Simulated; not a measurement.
# Ho8In8, a composed functional: a self-consistent calculation at fixed positions

Program: an electronic-structure code (development build), plane waves with its own PAW datasets. The cell is a slab in vacuum. It was generated, and needn't be a real material.

## Input

Lengths are in Å, energies in eV and positions fractional. Keys for the starting density, mixing and convergence are left out.

```yaml
crystal:
  lattice:
    - [5.323373, 0.0, 0.0]
    - [0.02257, 3.85097, 0.0]
    - [0.0, 0.0, 30.358421]
  atoms:
    - { symbol: Ho, position: [0.743626, 0.986232, 0.047148] }
    - { symbol: Ho, position: [0.232195, 0.03691, 0.122412] }
    - { symbol: Ho, position: [0.704179, 0.0151, 0.204889] }
    - { symbol: Ho, position: [0.221834, 0.046178, 0.290501] }
    - { symbol: Ho, position: [0.780803, 0.982874, 0.369279] }
    - { symbol: Ho, position: [0.325726, 0.055283, 0.448891] }
    - { symbol: Ho, position: [0.777509, 0.968679, 0.545048] }
    - { symbol: Ho, position: [0.282224, 0.002709, 0.63093] }
    - { symbol: In, position: [0.298083, 0.542752, 0.042089] }
    - { symbol: In, position: [0.772338, 0.524727, 0.12881] }
    - { symbol: In, position: [0.270245, 0.521768, 0.208205] }
    - { symbol: In, position: [0.76176, 0.510566, 0.289739] }
    - { symbol: In, position: [0.277563, 0.522775, 0.373358] }
    - { symbol: In, position: [0.786243, 0.557031, 0.454801] }
    - { symbol: In, position: [0.270324, 0.571806, 0.536888] }
    - { symbol: In, position: [0.761391, 0.498621, 0.631867] }
kpoints:
  mp_grid: { grid: [4, 5, 1], shift: [0.0, 0.0, 0.0] }
magnetization:
  spin_polarized: false
scf:
  occupations: { method: fermi_dirac }
  lower_state_search: "off"
hamiltonian:
  pseudopotentials: { kind: paw }
  xc: { exchange: slater, correlation: lyp }
basis:
  ecutwfc: 420
```

## Result

- Free energy: -131274.8971 eV per cell, -8204.6811 eV per atom (its zero depends on the PAW datasets)
- Energy extrapolated to zero smearing: -131272.1324 eV per cell
- Valence electrons: 272
- k-points at the start of the run: 11
- Spin: not polarised

Electrons near each atom are the smooth valence density's integral over a sphere (radii in Å: Ho 1.40, In 1.40). The spheres may overlap, only waves up to 11 Å⁻¹ are summed, and the values aren't ionic charges.

| Atom | Electrons |
|---|---|
| Ho 1 | 18.96 |
| Ho 2 | 18.99 |
| Ho 3 | 19.02 |
| Ho 4 | 18.99 |
| Ho 5 | 19.00 |
| Ho 6 | 18.99 |
| Ho 7 | 18.94 |
| Ho 8 | 18.89 |
| In 9 | 11.53 |
| In 10 | 11.63 |
| In 11 | 11.59 |
| In 12 | 11.59 |
| In 13 | 11.62 |
| In 14 | 11.54 |
| In 15 | 11.51 |
| In 16 | 11.48 |

Long-wave Fourier components of the smooth valence density, as its integral over the cell times exp(-iG·r), in electrons:

| h k l | d, Å | Re | Im |
|---|---|---|---|
| 0 0 1 | 30.358 | -53.9 | -99.7 |
| 0 0 2 | 15.179 | 22.1 | -49.8 |
| 0 0 3 | 10.120 | 4.62 | -5.60 |
| 0 0 4 | 7.590 | -23.3 | -23.0 |
| 0 0 5 | 6.072 | 10.3 | -25.2 |
| 1 0 0 | 5.323 | -8.22 | 1.80 |
| 1 0 1 | 5.243 | 3.53 | 4.14 |
| 1 0 -1 | 5.243 | -2.33 | 3.86 |
| 0 0 6 | 5.060 | -0.29 | -0.91 |
| 1 0 2 | 5.023 | -4.47 | 9.54 |
| 1 0 -2 | 5.023 | -4.43 | 2.50 |
| 1 0 3 | 4.711 | 1.62 | -0.18 |
| 1 0 -3 | 4.711 | 5.21 | -5.12 |
| 1 0 4 | 4.358 | 3.36 | -5.11 |

This state isn't known to be the ground state.
